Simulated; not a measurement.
# W2H2O2, r2SCAN with spin-orbit coupling: a self-consistent calculation at fixed positions

Program: an electronic-structure code (development build), plane waves with its own PAW datasets. The cell is a known structure type with other elements put in, then strained and with its atoms displaced. It was generated, and needn't be a real material.

## Input

Lengths are in Å, energies in eV and positions fractional. Keys for the starting density, mixing and convergence are left out.

```yaml
crystal:
  lattice:
    - [2.835059, -0.120995, -0.052969]
    - [-0.120995, 3.053015, -0.011225]
    - [-0.121547, -0.025759, 6.778639]
  atoms:
    - { symbol: W, position: [0.237341, 0.291255, 0.648267], spin: 1, spin_axis: [0.99892, -0.04263, -0.01866] }
    - { symbol: W, position: [0.794977, 0.769846, 0.387849], spin: 1, spin_axis: [0.99892, -0.04263, -0.01866] }
    - { symbol: H, position: [0.305909, 0.254818, 0.208403] }
    - { symbol: H, position: [0.742543, 0.758334, 0.821789] }
    - { symbol: O, position: [0.771131, 0.158059, 0.980213] }
    - { symbol: O, position: [0.372119, 0.803048, 0.010012] }
kpoints:
  mp_grid: { grid: [6, 6, 3], shift: [0.0, 0.0, 0.5] }
magnetization:
  noncollinear: true
  spin_orbit: true
scf:
  occupations: { method: fermi_dirac, width: 0.0746 }
hamiltonian:
  pseudopotentials: { kind: paw_fr }
  xc: r2scan
basis:
  ecutwfc: 500
```

## Result

- Free energy: -21903.7115 eV per cell, -3650.6186 eV per atom (its zero depends on the PAW datasets)
- Energy extrapolated to zero smearing: -21903.6817 eV per cell
- Valence electrons: 42
- k-points at the start of the run: 108
- Spin: spinor wavefunctions, with every site's spin moment under 0.01 μB

Electrons near each atom are the smooth valence density's integral over a sphere (radii in Å: W 1.40, H 0.66, O 0.95). The spheres may overlap, only waves up to 11 Å⁻¹ are summed, and the values aren't ionic charges.

| Atom | Electrons |
|---|---|
| W 1 | 12.47 |
| W 2 | 12.43 |
| H 3 | 0.52 |
| H 4 | 0.53 |
| O 5 | 5.53 |
| O 6 | 5.51 |

Long-wave Fourier components of the smooth valence density, as its integral over the cell times exp(-iG·r), in electrons:

| h k l | d, Å | Re | Im |
|---|---|---|---|
| 0 0 1 | 6.775 | -4.73 | 2.14 |
| 0 0 2 | 3.388 | 7.41 | 0.87 |
| 0 1 0 | 3.045 | 2.73 | 0.61 |
| 1 0 0 | 2.827 | -0.04 | 0.83 |
| 0 1 -1 | 2.788 | -5.04 | 1.04 |
| 0 1 1 | 2.767 | 12.7 | -2.30 |
| 1 0 -1 | 2.644 | -11.0 | 0.57 |
| 1 0 1 | 2.575 | 2.95 | 0.03 |
| 0 1 -2 | 2.276 | 12.2 | 0.56 |
| 0 0 3 | 2.258 | 12.8 | -1.72 |
| 0 1 2 | 2.254 | -5.52 | 4.87 |
| 1 0 -2 | 2.211 | 9.14 | 1.59 |
| 1 -1 0 | 2.162 | 4.19 | 4.09 |
| 1 0 2 | 2.132 | -11.3 | 4.09 |

This state isn't known to be the ground state.
